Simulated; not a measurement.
# Ca4Ga4Sb4, PBE: a self-consistent calculation at fixed positions

Program: an electronic-structure code (development build), plane waves with its own PAW datasets. The cell is a known structure type with other elements put in, then strained and with its atoms displaced. It was generated, and needn't be a real material.

## Input

Lengths are in Å, energies in eV and positions fractional. Keys for the starting density, mixing and convergence are left out.

```yaml
crystal:
  lattice:
    - [4.409906, 0.036853, 0.022103]
    - [-2.173037, 3.777261, 0.050865]
    - [0.090583, 0.293001, 18.217329]
  atoms:
    - { symbol: Ca, position: [0.947896, 0.927908, 0.244608] }
    - { symbol: Ca, position: [0.9943, 0.008279, 0.750846] }
    - { symbol: Ga, position: [0.341717, 0.649031, 0.13654] }
    - { symbol: Ga, position: [0.675379, 0.307079, 0.650374] }
    - { symbol: Ga, position: [0.290069, 0.679899, 0.34881] }
    - { symbol: Ga, position: [0.652686, 0.338679, 0.855134] }
    - { symbol: Sb, position: [0.28278, 0.663594, 0.602147] }
    - { symbol: Sb, position: [0.6642, 0.311398, 0.108678] }
    - { symbol: Sb, position: [0.263747, 0.623246, 0.865287] }
    - { symbol: Sb, position: [0.67409, 0.40183, 0.387388] }
    - { symbol: Ca, position: [0.92077, 0.940238, 0.983049] }
    - { symbol: Ca, position: [0.971588, 0.009912, 0.502289] }
kpoints:
  mp_grid: { grid: [5, 5, 1], shift: [0.0, 0.0, 0.5] }
magnetization:
  spin_polarized: false
scf:
  occupations: { method: fermi_dirac }
  lower_state_search: "off"
hamiltonian:
  pseudopotentials: { kind: paw }
  xc: pbe
basis:
  ecutwfc: 420
```

## Result

- Free energy: -48341.4790 eV per cell, -4028.4566 eV per atom (its zero depends on the PAW datasets)
- Energy extrapolated to zero smearing: -48341.4079 eV per cell
- Valence electrons: 152
- k-points at the start of the run: 13
- Spin: not polarised

Electrons near each atom are the smooth valence density's integral over a sphere (radii in Å: Ca 1.40, Ga 1.40, Sb 1.40). The spheres may overlap, only waves up to 11 Å⁻¹ are summed, and the values aren't ionic charges.

| Atom | Electrons |
|---|---|
| Ca 1 | 8.42 |
| Ca 2 | 8.50 |
| Ga 3 | 12.18 |
| Ga 4 | 12.13 |
| Ga 5 | 12.17 |
| Ga 6 | 12.32 |
| Sb 7 | 13.30 |
| Sb 8 | 13.29 |
| Sb 9 | 13.38 |
| Sb 10 | 13.30 |
| Ca 11 | 8.39 |
| Ca 12 | 8.47 |

Long-wave Fourier components of the smooth valence density, as its integral over the cell times exp(-iG·r), in electrons:

| h k l | d, Å | Re | Im |
|---|---|---|---|
| 0 0 1 | 18.209 | -0.20 | 2.55 |
| 0 0 2 | 9.105 | -5.66 | 1.45 |
| 0 0 3 | 6.070 | -4.95 | -1.57 |
| 0 0 4 | 4.552 | -51.2 | -9.01 |
| 1 0 0 | 3.840 | -6.66 | 3.36 |
| 0 1 0 | 3.794 | -19.6 | 4.38 |
| 1 -1 0 | 3.785 | -18.4 | -2.28 |
| 1 0 1 | 3.776 | -4.04 | 6.79 |
| 1 0 -1 | 3.739 | -1.77 | -0.36 |
| 0 1 1 | 3.738 | 10.3 | -0.53 |
| 1 -1 -1 | 3.712 | -0.02 | 4.75 |
| 1 -1 1 | 3.700 | 4.19 | -2.06 |
| 0 1 -1 | 3.690 | -10.4 | -3.62 |
| 0 0 5 | 3.642 | -0.77 | 0.07 |

This state isn't known to be the ground state.
